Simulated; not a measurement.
# Ni4Ce4Si4, r2SCAN: a self-consistent calculation at fixed positions

Program: an electronic-structure code (development build), plane waves with its own PAW datasets. The cell is a slab in vacuum. It was generated, and needn't be a real material.

## Input

Lengths are in Å, energies in eV and positions fractional. Keys for the starting density, mixing and convergence are left out.

```yaml
crystal:
  lattice:
    - [6.875425, 0.0, 0.0]
    - [0.016561, -4.174847, 0.0]
    - [0.0, 0.0, 15.798387]
  atoms:
    - { symbol: Ni, position: [0.993124, 0.227449, 0.189258] }
    - { symbol: Ni, position: [0.954023, 0.244454, 0.468469] }
    - { symbol: Ni, position: [0.9976, 0.751642, 0.069191] }
    - { symbol: Ni, position: [0.002001, 0.780096, 0.325137] }
    - { symbol: Ce, position: [0.67946, 0.227403, 0.063496] }
    - { symbol: Ce, position: [0.681045, 0.258069, 0.328294] }
    - { symbol: Ce, position: [0.346901, 0.741722, 0.194922] }
    - { symbol: Ce, position: [0.303734, 0.755763, 0.472202] }
    - { symbol: Si, position: [0.147804, 0.325139, 0.080754] }
    - { symbol: Si, position: [0.202302, 0.249163, 0.33866] }
    - { symbol: Si, position: [0.793798, 0.731143, 0.197928] }
    - { symbol: Si, position: [0.840953, 0.761859, 0.467674] }
kpoints:
  mp_grid: { grid: [3, 4, 1], shift: [0.0, 0.0, 0.0] }
magnetization:
  spin_polarized: false
scf:
  occupations: { method: methfessel_paxton, width: 0.0132 }
  lower_state_search: standard
hamiltonian:
  pseudopotentials: { kind: paw }
  xc: r2scan
basis:
  ecutwfc: 500
```

## Result

- Free energy: -52296.7471 eV per cell, -4358.0623 eV per atom (its zero depends on the PAW datasets)
- Energy extrapolated to zero smearing: -52296.7473 eV per cell
- Valence electrons: 136
- k-points at the start of the run: 7
- Spin: not polarised

Electrons near each atom are the smooth valence density's integral over a sphere (radii in Å: Ni 1.38, Ce 1.40, Si 1.40). The spheres may overlap, only waves up to 11 Å⁻¹ are summed, and the values aren't ionic charges.

| Atom | Electrons |
|---|---|
| Ni 1 | 17.90 |
| Ni 2 | 17.74 |
| Ni 3 | 17.77 |
| Ni 4 | 17.68 |
| Ce 5 | 9.27 |
| Ce 6 | 9.29 |
| Ce 7 | 9.32 |
| Ce 8 | 9.26 |
| Si 9 | 3.84 |
| Si 10 | 3.28 |
| Si 11 | 3.47 |
| Si 12 | 3.41 |

Long-wave Fourier components of the smooth valence density, as its integral over the cell times exp(-iG·r), in electrons:

| h k l | d, Å | Re | Im |
|---|---|---|---|
| 0 0 1 | 15.798 | -6.24 | -80.5 |
| 0 0 2 | 7.899 | 8.26 | -6.83 |
| 1 0 0 | 6.875 | 56.0 | 6.29 |
| 1 0 1 | 6.304 | 0.37 | -29.5 |
| 1 0 -1 | 6.304 | -5.91 | 36.0 |
| 0 0 3 | 5.266 | -12.8 | -25.9 |
| 1 0 2 | 5.186 | 3.72 | -0.33 |
| 1 0 -2 | 5.186 | 7.73 | 6.23 |
| 1 0 3 | 4.181 | -0.97 | -4.78 |
| 1 0 -3 | 4.181 | -11.4 | 23.8 |
| 0 1 0 | 4.175 | 5.17 | 0.15 |
| 0 1 1 | 4.036 | 0.11 | 3.61 |
| 0 1 -1 | 4.036 | -2.82 | 11.4 |
| 0 0 4 | 3.950 | 7.21 | -5.19 |

This state isn't known to be the ground state.
